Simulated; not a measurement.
# Ge2As2Na2, r2SCAN: a self-consistent calculation at fixed positions

Program: an electronic-structure code (development build), plane waves with its own PAW datasets. The cell is a known structure type with other elements put in, then strained and with its atoms displaced. It was generated, and needn't be a real material.

## Input

Lengths are in Å, energies in eV and positions fractional. Keys for the starting density, mixing and convergence are left out.

```yaml
crystal:
  lattice:
    - [1.955326, 3.381496, 0.002148]
    - [-2.047859, 3.43492, -0.013697]
    - [0.046432, -0.01954, 11.5584]
  atoms:
    - { symbol: Ge, position: [0.942182, 0.030408, 0.342736] }
    - { symbol: Ge, position: [0.006527, 0.937497, 0.864111] }
    - { symbol: As, position: [0.412942, 0.234601, 0.475506] }
    - { symbol: As, position: [0.664785, 0.727256, 0.984387] }
    - { symbol: Na, position: [0.555422, 0.71613, 0.644696] }
    - { symbol: Na, position: [0.259583, 0.425685, 0.142538] }
kpoints:
  mp_grid: { grid: [5, 5, 2], shift: [0.0, 0.5, 0.0] }
magnetization:
  spin_polarized: false
scf:
  occupations: { method: gaussian, width: 0.018 }
  lower_state_search: "off"
hamiltonian:
  pseudopotentials: { kind: paw }
  xc: r2scan
basis:
  ecutwfc: 500
```

## Result

- Free energy: -21312.6759 eV per cell, -3552.1127 eV per atom (its zero depends on the PAW datasets)
- Energy extrapolated to zero smearing: -21312.6759 eV per cell
- Valence electrons: 76
- k-points at the start of the run: 26
- Spin: not polarised

Electrons near each atom are the smooth valence density's integral over a sphere (radii in Å: Ge 1.40, As 1.40, Na 1.40). The spheres may overlap, only waves up to 11 Å⁻¹ are summed, and the values aren't ionic charges.

| Atom | Electrons |
|---|---|
| Ge 1 | 12.68 |
| Ge 2 | 12.74 |
| As 3 | 14.01 |
| As 4 | 14.08 |
| Na 5 | 8.24 |
| Na 6 | 8.27 |

Long-wave Fourier components of the smooth valence density, as its integral over the cell times exp(-iG·r), in electrons:

| h k l | d, Å | Re | Im |
|---|---|---|---|
| 0 0 1 | 11.558 | 1.63 | -1.85 |
| 0 0 2 | 5.779 | 15.5 | 14.7 |
| 0 0 3 | 3.853 | 2.38 | 1.93 |
| 0 1 0 | 3.492 | 11.7 | 5.70 |
| 1 0 0 | 3.411 | -1.87 | 2.33 |
| 1 1 0 | 3.407 | 1.15 | 6.65 |
| 0 1 -1 | 3.351 | 10.1 | 16.6 |
| 0 1 1 | 3.335 | -19.8 | 20.8 |
| 1 0 1 | 3.276 | 3.15 | 2.52 |
| 1 1 -1 | 3.271 | -13.4 | -6.12 |
| 1 0 -1 | 3.267 | 14.4 | 10.9 |
| 1 1 1 | 3.265 | 8.74 | -5.24 |
| 0 1 -2 | 3.000 | -6.44 | -25.1 |
| 0 1 2 | 2.978 | -1.42 | 24.0 |

This state isn't known to be the ground state.
